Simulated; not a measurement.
# Ga3Ho, a composed functional: a self-consistent calculation at fixed positions

Program: an electronic-structure code (development build), plane waves with its own PAW datasets. The cell is a crystal's, with a point defect. It was generated, and needn't be a real material.

## Input

Lengths are in Å, energies in eV and positions fractional. Keys for the starting density, mixing and convergence are left out.

```yaml
crystal:
  lattice:
    - [4.218723, 0.03715, 0.156988]
    - [0.03715, 4.195649, 0.015005]
    - [0.156988, 0.015005, 4.345757]
  atoms:
    - { symbol: Ga, position: [0.012244, 0.969361, 0.971437] }
    - { symbol: Ho, position: [0.986812, 0.521506, 0.49674] }
    - { symbol: Ga, position: [0.515424, 0.01672, 0.485599] }
    - { symbol: Ga, position: [0.508761, 0.488951, 0.999435] }
kpoints:
  mp_grid: { grid: [4, 4, 4], shift: [0.5, 0.5, 0.5] }
magnetization:
  spin_polarized: false
scf:
  occupations: { method: fermi_dirac }
  lower_state_search: standard
hamiltonian:
  pseudopotentials: { kind: paw }
  xc: { exchange: r2scan, correlation: pbesol }
basis:
  ecutwfc: 500
```

## Result

- Free energy: -22727.0185 eV per cell, -5681.7546 eV per atom (its zero depends on the PAW datasets)
- Energy extrapolated to zero smearing: -22726.8397 eV per cell
- Valence electrons: 60
- k-points at the start of the run: 32
- Spin: not polarised

Electrons near each atom are the smooth valence density's integral over a sphere (radii in Å: Ga 1.40, Ho 1.40). The spheres may overlap, only waves up to 11 Å⁻¹ are summed, and the values aren't ionic charges.

| Atom | Electrons |
|---|---|
| Ga 1 | 11.99 |
| Ho 2 | 19.04 |
| Ga 3 | 12.02 |
| Ga 4 | 11.99 |

Long-wave Fourier components of the smooth valence density, as its integral over the cell times exp(-iG·r), in electrons:

| h k l | d, Å | Re | Im |
|---|---|---|---|
| 0 0 1 | 4.337 | -6.03 | 0.65 |
| 1 0 0 | 4.210 | 5.76 | 2.17 |
| 0 1 0 | 4.195 | -5.85 | 2.41 |
| 1 0 1 | 3.138 | -4.55 | -0.06 |
| 0 1 1 | 3.024 | 3.71 | 1.24 |
| 0 1 -1 | 3.006 | 4.40 | -0.80 |
| 1 1 0 | 2.998 | -4.22 | 3.73 |
| 1 -1 0 | 2.946 | -4.35 | -6.50 |
| 1 0 -1 | 2.916 | -4.63 | -4.27 |
| 1 1 1 | 2.534 | 36.1 | 1.25 |
| 1 -1 1 | 2.492 | 35.5 | 1.82 |
| 1 1 -1 | 2.403 | 34.6 | -3.53 |
| 1 -1 -1 | 2.386 | 33.7 | -2.90 |
| 0 0 2 | 2.168 | 31.7 | 4.38 |

This state isn't known to be the ground state.
